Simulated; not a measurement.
# PtLa, PBE: a self-consistent calculation at fixed positions

Program: an electronic-structure code (development build), plane waves with its own PAW datasets. The cell is a known structure type with other elements put in, then strained and with its atoms displaced. It was generated, and needn't be a real material.

## Input

Lengths are in Å, energies in eV and positions fractional. Keys for the starting density, mixing and convergence are left out.

```yaml
crystal:
  lattice:
    - [-0.0299, 2.612607, 2.69948]
    - [2.722322, 0.033992, 2.635588]
    - [2.845907, 2.672301, -0.089593]
  atoms:
    - { symbol: Pt, position: [0.522691, 0.514616, 0.484169] }
    - { symbol: La, position: [0.001181, 0.031743, 0.989048] }
kpoints:
  mp_grid: { grid: [6, 6, 6], shift: [0.5, 0.5, 0.5] }
magnetization:
  spin_polarized: false
scf:
  occupations: { method: fermi_dirac }
  lower_state_search: "off"
hamiltonian:
  pseudopotentials: { kind: paw }
  xc: pbe
basis:
  ecutwfc: 420
```

## Result

- Free energy: -18773.6233 eV per cell, -9386.8116 eV per atom (its zero depends on the PAW datasets)
- Energy extrapolated to zero smearing: -18773.6070 eV per cell
- Valence electrons: 29
- k-points at the start of the run: 108
- Spin: not polarised

Electrons near each atom are the smooth valence density's integral over a sphere (radii in Å: Pt 1.40, La 1.40). The spheres may overlap, only waves up to 11 Å⁻¹ are summed, and the values aren't ionic charges.

| Atom | Electrons |
|---|---|
| Pt 1 | 17.47 |
| La 2 | 8.76 |

Long-wave Fourier components of the smooth valence density, as its integral over the cell times exp(-iG·r), in electrons:

| h k l | d, Å | Re | Im |
|---|---|---|---|
| 0 0 1 | 3.231 | -7.02 | -0.84 |
| 1 0 0 | 3.137 | -6.86 | 1.59 |
| 1 1 1 | 3.097 | -6.86 | 0.92 |
| 0 1 0 | 3.046 | -6.93 | 0.18 |
| 0 1 1 | 2.795 | 13.7 | -0.38 |
| 1 1 0 | 2.709 | 12.8 | -2.97 |
| 1 0 1 | 2.624 | 12.6 | -0.22 |
| 1 0 -1 | 2.001 | 7.57 | -1.64 |
| 1 1 2 | 1.946 | 7.27 | -0.30 |
| 1 2 1 | 1.893 | 6.63 | -1.65 |
| 0 1 -1 | 1.893 | 6.66 | -1.37 |
| 1 -1 0 | 1.881 | 6.69 | -0.09 |
| 2 1 1 | 1.877 | 6.43 | -1.70 |
| 0 1 2 | 1.715 | -4.01 | -0.53 |

This state isn't known to be the ground state.
